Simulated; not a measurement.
# PbTe4Ag2Rb2, r2SCAN: a self-consistent calculation at fixed positions

Program: an electronic-structure code (development build), plane waves with its own PAW datasets. The cell is a known structure type with other elements put in, at an estimated volume, with no exact symmetry. It was generated, and needn't be a real material.

## Input

Lengths are in Å, energies in eV and positions fractional. Keys for the starting density, mixing and convergence are left out.

```yaml
crystal:
  lattice:
    - [6.25805995, 0.09003699, 0.01887991]
    - [3.02413459, -7.90915588, -0.00042618]
    - [-0.01890913, -0.00848231, -6.44313324]
  atoms:
    - { symbol: Pb, position: [0.995915, 0.996273, 0.991437] }
    - { symbol: Te, position: [0.14108, 0.215706, 0.242996] }
    - { symbol: Te, position: [0.861929, 0.77963, 0.242741] }
    - { symbol: Te, position: [0.34577, 0.782805, 0.756623] }
    - { symbol: Te, position: [0.649837, 0.220317, 0.758627] }
    - { symbol: Ag, position: [0.001417, 0.002744, 0.498826] }
    - { symbol: Ag, position: [0.48612, 0.006356, 0.007712] }
    - { symbol: Rb, position: [0.499419, 0.50262, 0.262344] }
    - { symbol: Rb, position: [0.98916, 0.499307, 0.754148] }
kpoints:
  mp_grid: { grid: [3, 3, 3], shift: [0.0, 0.5, 0.5] }
magnetization:
  spin_polarized: false
scf:
  occupations: { method: fermi_dirac, width: 0.0566 }
  lower_state_search: "off"
hamiltonian:
  pseudopotentials: { kind: paw }
  xc: r2scan
basis:
  ecutwfc: 500
```

## Result

- Free energy: -61668.0835 eV per cell, -6852.0093 eV per atom (its zero depends on the PAW datasets)
- Energy extrapolated to zero smearing: -61668.0807 eV per cell
- Valence electrons: 134
- k-points at the start of the run: 14
- Spin: not polarised

Electrons near each atom are the smooth valence density's integral over a sphere (radii in Å: Pb 1.40, Te 1.40, Ag 1.40, Rb 1.40). The spheres may overlap, only waves up to 11 Å⁻¹ are summed, and the values aren't ionic charges.

| Atom | Electrons |
|---|---|
| Pb 1 | 12.10 |
| Te 2 | 14.17 |
| Te 3 | 14.16 |
| Te 4 | 14.17 |
| Te 5 | 14.16 |
| Ag 6 | 18.05 |
| Ag 7 | 18.07 |
| Rb 8 | 7.45 |
| Rb 9 | 7.45 |

Long-wave Fourier components of the smooth valence density, as its integral over the cell times exp(-iG·r), in electrons:

| h k l | d, Å | Re | Im |
|---|---|---|---|
| 0 1 0 | 7.952 | 44.2 | -0.60 |
| 0 0 1 | 6.443 | 14.1 | -0.32 |
| 1 0 0 | 5.877 | 13.2 | -1.27 |
| 1 1 0 | 5.768 | 13.1 | -1.28 |
| 0 1 1 | 5.012 | 11.5 | -0.72 |
| 0 1 -1 | 5.000 | 11.0 | 0.20 |
| 1 0 -1 | 4.356 | -19.8 | 15.9 |
| 1 0 1 | 4.328 | -20.6 | -17.4 |
| 1 1 -1 | 4.307 | -21.5 | -21.0 |
| 1 1 1 | 4.288 | -21.1 | 21.5 |
| 1 -1 0 | 4.101 | 8.69 | -3.02 |
| 1 2 0 | 3.991 | 8.14 | -0.01 |
| 0 2 0 | 3.976 | 7.38 | -1.60 |
| 1 -1 -1 | 3.469 | -20.0 | 44.6 |

This state isn't known to be the ground state.
